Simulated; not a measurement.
# RhN6Pt, PBE with spin-orbit coupling: a self-consistent calculation at fixed positions

Program: an electronic-structure code (development build), plane waves with its own PAW datasets. The cell is a known structure type with other elements put in, at an estimated volume. It was generated, and needn't be a real material.

## Input

Lengths are in Å, energies in eV and positions fractional. Keys for the starting density, mixing and convergence are left out.

```yaml
crystal:
  lattice:
    - [4.691434, 0.0, 0.0]
    - [-2.345717, 4.062905, 0.0]
    - [-2.345717, 1.354302, 4.339338]
  atoms:
    - { symbol: Rh, position: [0.5, 0.5, 0.5], spin: 1, spin_axis: [1.0, 0.0, 0.0] }
    - { symbol: "N", position: [0.242, 0.118, 0.751] }
    - { symbol: "N", position: [0.882, 0.373, 0.751] }
    - { symbol: "N", position: [0.627, 0.758, 0.751] }
    - { symbol: "N", position: [0.758, 0.882, 0.249] }
    - { symbol: "N", position: [0.118, 0.627, 0.249] }
    - { symbol: "N", position: [0.373, 0.242, 0.249] }
    - { symbol: Pt, position: [0.0, 0.0, 0.0] }
kpoints:
  mp_grid: { grid: [5, 5, 4], shift: [0.5, 0.5, 0.0] }
magnetization:
  noncollinear: true
  spin_orbit: true
scf:
  occupations: { method: fermi_dirac, width: 0.0534 }
hamiltonian:
  pseudopotentials: { kind: paw_fr }
  xc: pbe
basis:
  ecutwfc: 420
```

## Result

- Free energy: -21245.8970 eV per cell, -2655.7371 eV per atom (its zero depends on the PAW datasets)
- Energy extrapolated to zero smearing: -21245.8666 eV per cell
- Valence electrons: 65
- k-points at the start of the run: 51
- Spin: spinor wavefunctions
- Total spin moment of the cell: about (0.2, -0.3, 1.3) μB

Electrons near each atom are the smooth valence density's integral over a sphere (radii in Å: Rh 1.40, N 1.02, Pt 1.40). The spheres may overlap, only waves up to 11 Å⁻¹ are summed, and the values aren't ionic charges. The spin moments are the program's own, under a smooth weight round each atom that overlaps its neighbours', so an atom can show some of a neighbour's spin and they needn't add up to the total.

| Atom | Electrons | Spin moment (x, y, z), μB |
|---|---|---|
| Rh 1 | 18.04 | 0.01, -0.01, 0.07 |
| N 2 | 4.95 | 0.01, -0.04, 0.17 |
| N 3 | 4.95 | 0.04, -0.06, 0.25 |
| N 4 | 4.95 | 0.03, -0.02, 0.17 |
| N 5 | 4.95 | 0.01, -0.04, 0.17 |
| N 6 | 4.95 | 0.04, -0.06, 0.25 |
| N 7 | 4.95 | 0.03, -0.02, 0.17 |
| Pt 8 | 19.37 | 0.01, -0.02, 0.09 |

Long-wave Fourier components of the smooth valence density, as its integral over the cell times exp(-iG·r), in electrons:

| h k l | d, Å | Re | Im |
|---|---|---|---|
| 0 0 1 | 4.339 | 0.55 | 0.00 |
| 0 1 0 | 3.878 | 1.00 | 0.00 |
| 1 -1 -1 | 3.878 | 1.00 | 0.00 |
| 1 0 0 | 3.878 | 1.00 | 0.00 |
| 0 1 1 | 3.447 | 26.1 | 0.00 |
| 1 0 -1 | 3.447 | 26.1 | 0.00 |
| 1 -1 0 | 3.447 | 26.1 | 0.00 |
| 0 1 -1 | 2.540 | 15.7 | 0.00 |
| 1 0 1 | 2.540 | 15.7 | 0.00 |
| 1 -1 -2 | 2.540 | 15.7 | 0.00 |
| 1 1 0 | 2.346 | 8.93 | 0.00 |
| 1 -2 -1 | 2.346 | 8.93 | 0.00 |
| 2 -1 -1 | 2.346 | 8.93 | 0.00 |
| 0 1 2 | 2.192 | -0.58 | 0.00 |

A later search on this cell and these settings reached a state 41 meV per atom lower, so the state above isn't the ground state.
